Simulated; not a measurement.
# Re4S8, PBE: a self-consistent calculation at fixed positions

Program: an electronic-structure code (development build), plane waves with its own PAW datasets. The cell is a known structure type with other elements put in, then strained and with its atoms displaced. It was generated, and needn't be a real material.

## Input

Lengths are in Å, energies in eV and positions fractional. Keys for the starting density, mixing and convergence are left out.

```yaml
crystal:
  lattice:
    - [0.014183, 4.791133, 4.76485]
    - [4.804081, -0.005872, 4.784905]
    - [4.796731, 4.803837, 0.001478]
  atoms:
    - { symbol: Re, position: [0.107601, 0.076639, 0.091335] }
    - { symbol: Re, position: [0.072271, 0.100234, 0.712292] }
    - { symbol: Re, position: [0.687966, 0.081495, 0.122391] }
    - { symbol: Re, position: [0.114046, 0.724934, 0.07056] }
    - { symbol: S, position: [0.373351, 0.32618, 0.372048] }
    - { symbol: S, position: [0.321334, 0.374758, 0.89499] }
    - { symbol: S, position: [0.878947, 0.330688, 0.372206] }
    - { symbol: S, position: [0.347774, 0.860294, 0.388817] }
    - { symbol: S, position: [0.871877, 0.879413, 0.854001] }
    - { symbol: S, position: [0.865271, 0.894503, 0.394849] }
    - { symbol: S, position: [0.405622, 0.861447, 0.883365] }
    - { symbol: S, position: [0.875253, 0.405879, 0.856527] }
kpoints:
  mp_grid: { grid: [3, 3, 3], shift: [0.0, 0.0, 0.0] }
magnetization:
  spin_polarized: false
scf:
  occupations: { method: methfessel_paxton, width: 0.0267 }
  lower_state_search: "off"
hamiltonian:
  pseudopotentials: { kind: paw }
  xc: pbe
basis:
  ecutwfc: 420
```

## Result

- Free energy: -50689.1466 eV per cell, -4224.0956 eV per atom (its zero depends on the PAW datasets)
- Energy extrapolated to zero smearing: -50689.1465 eV per cell
- Valence electrons: 108
- k-points at the start of the run: 14
- Spin: not polarised

Electrons near each atom are the smooth valence density's integral over a sphere (radii in Å: Re 1.40, S 1.32). The spheres may overlap, only waves up to 11 Å⁻¹ are summed, and the values aren't ionic charges.

| Atom | Electrons |
|---|---|
| Re 1 | 14.58 |
| Re 2 | 14.33 |
| Re 3 | 14.01 |
| Re 4 | 14.30 |
| S 5 | 5.31 |
| S 6 | 5.24 |
| S 7 | 5.17 |
| S 8 | 5.18 |
| S 9 | 6.04 |
| S 10 | 5.91 |
| S 11 | 6.01 |
| S 12 | 5.60 |

Long-wave Fourier components of the smooth valence density, as its integral over the cell times exp(-iG·r), in electrons:

| h k l | d, Å | Re | Im |
|---|---|---|---|
| 0 1 0 | 5.543 | 31.0 | -7.87 |
| 1 1 1 | 5.534 | 24.2 | 7.60 |
| 0 0 1 | 5.532 | 26.4 | -7.89 |
| 1 0 0 | 5.512 | 26.3 | -10.5 |
| 1 0 1 | 4.800 | 13.2 | 0.59 |
| 0 1 1 | 4.793 | 11.8 | 0.37 |
| 1 1 0 | 4.774 | 16.2 | 0.45 |
| 1 1 2 | 3.394 | 5.01 | -1.78 |
| 0 1 -1 | 3.392 | 6.06 | 6.48 |
| 1 2 1 | 3.390 | 7.08 | 0.96 |
| 1 -1 0 | 3.389 | 4.09 | 1.29 |
| 2 1 1 | 3.378 | 3.07 | 0.25 |
| 1 0 -1 | 3.375 | 4.22 | -8.15 |
| 1 -1 1 | 2.896 | -6.51 | 8.13 |

This state isn't known to be the ground state.
